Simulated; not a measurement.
# In4Ni2S8, r2SCAN: a self-consistent calculation at fixed positions

Program: an electronic-structure code (development build), plane waves with its own PAW datasets. The cell is strained, with displaced atoms. It was generated, and needn't be a real material.

## Input

Lengths are in Å, energies in eV and positions fractional. Keys for the starting density, mixing and convergence are left out.

```yaml
crystal:
  lattice:
    - [0.116081, 5.235587, 5.173945]
    - [5.253408, 0.008554, 5.281473]
    - [5.34291, 5.432616, -0.080948]
  atoms:
    - { symbol: In, position: [0.635984, 0.626438, 0.602102] }
    - { symbol: In, position: [0.119547, 0.632427, 0.611593] }
    - { symbol: In, position: [0.61535, 0.621739, 0.145139] }
    - { symbol: In, position: [0.597339, 0.131568, 0.635694] }
    - { symbol: Ni, position: [0.009022, 0.014855, 0.969442] }
    - { symbol: Ni, position: [0.218417, 0.27067, 0.264398] }
    - { symbol: S, position: [0.393928, 0.380944, 0.380251] }
    - { symbol: S, position: [0.39767, 0.883652, 0.859548] }
    - { symbol: S, position: [0.402365, 0.379295, 0.851637] }
    - { symbol: S, position: [0.86321, 0.40535, 0.863947] }
    - { symbol: S, position: [0.849262, 0.366901, 0.39839] }
    - { symbol: S, position: [0.864122, 0.868482, 0.859339] }
    - { symbol: S, position: [0.414677, 0.82563, 0.381084] }
    - { symbol: S, position: [0.852382, 0.874095, 0.409472] }
kpoints:
  mp_grid: { grid: [3, 3, 3], shift: [0.5, 0.0, 0.5] }
magnetization:
  spin_polarized: false
scf:
  occupations: { method: gaussian, width: 0.0122 }
  lower_state_search: "off"
hamiltonian:
  pseudopotentials: { kind: paw }
  xc: r2scan
basis:
  ecutwfc: 500
```

## Result

- Free energy: -41388.8664 eV per cell, -2956.3476 eV per atom (its zero depends on the PAW datasets)
- Energy extrapolated to zero smearing: -41388.8651 eV per cell
- Valence electrons: 136
- k-points at the start of the run: 14
- Spin: not polarised

Electrons near each atom are the smooth valence density's integral over a sphere (radii in Å: In 1.40, Ni 1.38, S 1.32). The spheres may overlap, only waves up to 11 Å⁻¹ are summed, and the values aren't ionic charges.

| Atom | Electrons |
|---|---|
| In 1 | 11.65 |
| In 2 | 11.51 |
| In 3 | 11.59 |
| In 4 | 11.68 |
| Ni 5 | 17.21 |
| Ni 6 | 17.22 |
| S 7 | 5.48 |
| S 8 | 5.42 |
| S 9 | 5.37 |
| S 10 | 5.36 |
| S 11 | 5.51 |
| S 12 | 5.36 |
| S 13 | 5.54 |
| S 14 | 5.43 |

Long-wave Fourier components of the smooth valence density, as its integral over the cell times exp(-iG·r), in electrons:

| h k l | d, Å | Re | Im |
|---|---|---|---|
| 0 0 1 | 6.235 | -5.95 | 3.01 |
| 1 1 1 | 6.111 | -0.69 | -0.69 |
| 0 1 0 | 6.097 | -3.09 | -0.83 |
| 1 0 0 | 5.934 | -0.29 | 1.15 |
| 1 0 1 | 5.324 | 1.28 | 0.05 |
| 1 1 0 | 5.266 | -1.11 | -3.49 |
| 0 1 1 | 5.237 | 4.55 | 5.30 |
| 0 1 -1 | 3.813 | 29.3 | -9.46 |
| 1 1 2 | 3.809 | 29.8 | 2.95 |
| 1 2 1 | 3.725 | 29.7 | -4.78 |
| 1 0 -1 | 3.702 | 28.6 | -1.92 |
| 2 1 1 | 3.679 | 29.3 | 2.62 |
| 1 -1 0 | 3.663 | 29.4 | 3.20 |
| 1 0 2 | 3.268 | 24.4 | 28.2 |

This state isn't known to be the ground state.
